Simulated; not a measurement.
# Ir2CB2Ce, PBE: a self-consistent calculation at fixed positions

Program: an electronic-structure code (development build), plane waves with its own PAW datasets. The cell is strained, with displaced atoms. It was generated, and needn't be a real material.

## Input

Lengths are in Å, energies in eV and positions fractional. Keys for the starting density, mixing and convergence are left out.

```yaml
crystal:
  lattice:
    - [0.027017, 3.759408, -0.01388]
    - [3.725765, 0.027017, 0.048597]
    - [1.811007, 1.911888, -5.112228]
  atoms:
    - { symbol: Ir, position: [0.799555, 0.234769, 0.490937] }
    - { symbol: Ir, position: [0.251361, 0.70893, 0.530049] }
    - { symbol: C, position: [0.993705, 0.994139, 0.976542] }
    - { symbol: B, position: [0.196111, 0.162582, 0.6981] }
    - { symbol: B, position: [0.883086, 0.890726, 0.282568] }
    - { symbol: Ce, position: [0.483998, 0.493584, 0.037155] }
kpoints:
  mp_grid: { grid: [5, 5, 4], shift: [0.0, 0.5, 0.5] }
magnetization:
  spin_polarized: true
scf:
  occupations: { method: cold, width: 0.0658 }
hamiltonian:
  pseudopotentials: { kind: paw }
  xc: pbe
total_charge: 1
basis:
  ecutwfc: 420
```

## Result

- Free energy: -31029.9902 eV per cell, -5171.6650 eV per atom (its zero depends on the PAW datasets)
- Energy extrapolated to zero smearing: -31029.9902 eV per cell
- Valence electrons: 55
- k-points at the start of the run: 50
- Spin: collinear, with every site's spin moment under 0.01 μB

Electrons near each atom are the smooth valence density's integral over a sphere (radii in Å: Ir 1.40, C 1.06, B 1.15, Ce 1.40). The spheres may overlap, only waves up to 11 Å⁻¹ are summed, and the values aren't ionic charges.

| Atom | Electrons |
|---|---|
| Ir 1 | 16.47 |
| Ir 2 | 16.43 |
| C 3 | 4.10 |
| B 4 | 3.93 |
| B 5 | 3.43 |
| Ce 6 | 9.27 |

Long-wave Fourier components of the smooth valence density, as its integral over the cell times exp(-iG·r), in electrons:

| h k l | d, Å | Re | Im |
|---|---|---|---|
| 0 0 1 | 5.128 | -17.4 | 0.28 |
| 1 0 1 | 3.538 | -1.43 | 1.05 |
| 0 1 0 | 3.530 | -2.65 | -0.85 |
| 1 0 0 | 3.521 | 2.25 | -1.52 |
| 0 1 1 | 3.472 | -1.96 | 1.34 |
| 1 1 1 | 2.665 | -9.62 | 0.11 |
| 1 -1 0 | 2.627 | -8.43 | 5.80 |
| 0 0 2 | 2.564 | 19.0 | -3.20 |
| 0 1 -1 | 2.552 | 0.31 | 0.10 |
| 1 0 2 | 2.539 | -4.46 | 2.53 |
| 1 0 -1 | 2.520 | -7.27 | -0.25 |
| 0 1 2 | 2.487 | -0.17 | 2.16 |
| 1 1 0 | 2.378 | 18.6 | 0.92 |
| 1 -1 1 | 2.361 | 17.8 | -5.95 |

This state isn't known to be the ground state. An open f shell has many self-consistent states, and a run often ends in a higher one.
